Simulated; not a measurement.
# Cu2Te2, r2SCAN: a self-consistent calculation at fixed positions

Program: an electronic-structure code (development build), plane waves with its own PAW datasets. The cell is a known structure type with other elements put in, at an estimated volume. It was generated, and needn't be a real material.

## Input

Lengths are in Å, energies in eV and positions fractional. Keys for the starting density, mixing and convergence are left out.

```yaml
crystal:
  lattice:
    - [5.61306614, 2.80653307, 2.80653307]
    - [2.80653307, 5.61306614, 2.80653307]
    - [2.80653307, 2.80653307, 5.61306614]
  atoms:
    - { symbol: Cu, position: [0.0, 0.0, 0.0], spin: 1.0 }
    - { symbol: Cu, position: [0.5, 0.5, 0.5], spin: 1.0 }
    - { symbol: Te, position: [0.25, 0.25, 0.25] }
    - { symbol: Te, position: [0.75, 0.75, 0.75] }
kpoints:
  mp_grid: { grid: [5, 5, 5], shift: [0.5, 0.5, 0.5] }
magnetization:
  spin_polarized: true
scf:
  occupations: { method: fermi_dirac, width: 0.0859 }
hamiltonian:
  pseudopotentials: { kind: paw }
  xc: r2scan
basis:
  ecutwfc: 500
```

## Result

- Free energy: -27251.9666 eV per cell, -6812.9917 eV per atom (its zero depends on the PAW datasets)
- Energy extrapolated to zero smearing: -27251.9338 eV per cell
- Valence electrons: 70
- k-points at the start of the run: 19
- Spin: collinear, with every site's spin moment under 0.01 μB

Electrons near each atom are the smooth valence density's integral over a sphere (radii in Å: Cu 1.40, Te 1.40). The spheres may overlap, only waves up to 11 Å⁻¹ are summed, and the values aren't ionic charges.

| Atom | Electrons |
|---|---|
| Cu 1 | 18.26 |
| Cu 2 | 18.26 |
| Te 3 | 14.09 |
| Te 4 | 14.09 |

Long-wave Fourier components of the smooth valence density, as the integral over the cell of the density times exp(-iG·r), in electrons:

| h k l | d, Å | Re | Im |
|---|---|---|---|
| 0 1 1 | 3.241 | 10.1 | 0.00 |
| 1 0 1 | 3.241 | 10.1 | 0.00 |
| 1 1 0 | 3.241 | 10.1 | 0.00 |
| 2 2 2 | 3.241 | 10.1 | 0.00 |
| 1 2 1 | 2.807 | 45.8 | 0.00 |
| 1 1 2 | 2.807 | 45.8 | 0.00 |
| 2 1 1 | 2.807 | 45.8 | 0.00 |
| 2 3 3 | 1.984 | 34.5 | 0.00 |
| 3 3 2 | 1.984 | 34.5 | 0.00 |
| 0 1 -1 | 1.984 | 34.5 | 0.00 |
| 1 0 -1 | 1.984 | 34.5 | 0.00 |
| 1 -1 0 | 1.984 | 34.5 | 0.00 |
| 3 2 3 | 1.984 | 34.5 | 0.00 |
| 1 2 3 | 1.692 | 10.4 | 0.00 |

This state isn't known to be the ground state.
